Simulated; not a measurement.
# CaSe, PBE: a self-consistent calculation at fixed positions

Program: an electronic-structure code (development build), plane waves with its own PAW datasets. The cell matches entry 1010880 of the Crystallography Open Database, at 1.012 times its volume per atom.

## Input

Lengths are in Å, energies in eV and positions fractional. Keys for the starting density, mixing and convergence are left out.

```yaml
crystal:
  lattice:
    - [0.0, 2.967743, 2.967743]
    - [2.967743, 0.0, 2.967743]
    - [2.967743, 2.967743, 0.0]
  atoms:
    - { symbol: Ca, position: [0.0, 0.0, 0.0] }
    - { symbol: Se, position: [0.5, 0.5, 0.5] }
kpoints:
  mp_grid: { grid: [5, 5, 5], shift: [0.0, 0.0, 0.0] }
magnetization:
  spin_polarized: false
scf:
  occupations: { method: fermi_dirac }
  lower_state_search: "off"
hamiltonian:
  pseudopotentials: { kind: paw }
  xc: pbe
basis:
  ecutwfc: 420
```

## Result

- Free energy: -7289.9985 eV per cell, -3644.9993 eV per atom (its zero depends on the PAW datasets)
- Energy extrapolated to zero smearing: -7289.9985 eV per cell
- Valence electrons: 26
- k-points at the start of the run: 10
- Spin: not polarised

Electrons near each atom are the smooth valence density's integral over a sphere (radii in Å: Ca 1.40, Se 1.40). The spheres may overlap, only waves up to 11 Å⁻¹ are summed, and the values aren't ionic charges.

| Atom | Electrons |
|---|---|
| Ca 1 | 8.39 |
| Se 2 | 15.16 |

Long-wave Fourier components of the smooth valence density, as its integral over the cell times exp(-iG·r), in electrons:

| h k l | d, Å | Re | Im |
|---|---|---|---|
| 0 0 1 | 3.427 | -5.69 | 0.00 |
| 0 1 0 | 3.427 | -5.69 | 0.00 |
| 1 0 0 | 3.427 | -5.69 | 0.00 |
| 1 1 1 | 3.427 | -5.69 | 0.00 |
| 0 1 1 | 2.968 | 16.4 | 0.00 |
| 1 0 1 | 2.968 | 16.4 | 0.00 |
| 1 1 0 | 2.968 | 16.4 | 0.00 |
| 0 1 -1 | 2.099 | 12.0 | 0.00 |
| 1 0 -1 | 2.099 | 12.0 | 0.00 |
| 1 1 2 | 2.099 | 12.0 | 0.00 |
| 1 2 1 | 2.099 | 12.0 | 0.00 |
| 1 -1 0 | 2.099 | 12.0 | 0.00 |
| 2 1 1 | 2.099 | 12.0 | 0.00 |
| 0 1 2 | 1.790 | -3.86 | 0.00 |

This state isn't known to be the ground state.
